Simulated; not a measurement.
# EuMg2Bi2, PBE: a self-consistent calculation at fixed positions

Program: an electronic-structure code (development build), plane waves with its own PAW datasets. The cell is a known structure type with other elements put in, then strained and with its atoms displaced. It was generated, and needn't be a real material.

## Input

Lengths are in Å, energies in eV and positions fractional. Keys for the starting density, mixing and convergence are left out.

```yaml
crystal:
  lattice:
    - [4.744846, 0.03444, 0.026184]
    - [-2.342597, 4.013951, 0.031917]
    - [0.042412, 0.084184, 7.618532]
  atoms:
    - { symbol: Eu, position: [0.986109, 0.983577, 0.003666] }
    - { symbol: Mg, position: [0.286894, 0.624552, 0.672091] }
    - { symbol: Mg, position: [0.641809, 0.337008, 0.390656] }
    - { symbol: Bi, position: [0.351768, 0.654523, 0.271287] }
    - { symbol: Bi, position: [0.638898, 0.345424, 0.765364] }
kpoints:
  mp_grid: { grid: [5, 5, 3], shift: [0.5, 0.5, 0.5] }
magnetization:
  spin_polarized: false
scf:
  occupations: { method: fermi_dirac }
  lower_state_search: "off"
hamiltonian:
  pseudopotentials: { kind: paw }
  xc: pbe
basis:
  ecutwfc: 420
```

## Result

- Free energy: -37402.6172 eV per cell, -7480.5234 eV per atom (its zero depends on the PAW datasets)
- Energy extrapolated to zero smearing: -37402.1475 eV per cell
- Valence electrons: 67
- k-points at the start of the run: 38
- Spin: not polarised

Electrons near each atom are the smooth valence density's integral over a sphere (radii in Å: Eu 1.40, Mg 1.40, Bi 1.40). The spheres may overlap, only waves up to 11 Å⁻¹ are summed, and the values aren't ionic charges.

| Atom | Electrons |
|---|---|
| Eu 1 | 14.75 |
| Mg 2 | 8.98 |
| Mg 3 | 8.97 |
| Bi 4 | 13.07 |
| Bi 5 | 13.14 |

Long-wave Fourier components of the smooth valence density, as its integral over the cell times exp(-iG·r), in electrons:

| h k l | d, Å | Re | Im |
|---|---|---|---|
| 0 0 1 | 7.617 | 3.19 | 1.98 |
| 1 0 0 | 4.115 | -7.82 | -0.89 |
| 1 -1 0 | 4.063 | -1.01 | -1.07 |
| 0 1 0 | 4.030 | -9.54 | 0.06 |
| 0 0 2 | 3.808 | -10.6 | 5.20 |
| 1 0 1 | 3.652 | 11.3 | 2.40 |
| 0 1 1 | 3.595 | 23.5 | -0.67 |
| 1 0 -1 | 3.589 | 20.1 | 0.77 |
| 1 -1 -1 | 3.588 | 7.41 | 1.86 |
| 1 -1 1 | 3.582 | 22.7 | -1.38 |
| 0 1 -1 | 3.530 | 10.1 | 4.36 |
| 1 0 2 | 2.824 | 7.81 | 0.32 |
| 0 1 2 | 2.799 | 28.4 | -4.52 |
| 1 -1 -2 | 2.781 | 4.09 | -3.72 |

This state isn't known to be the ground state.
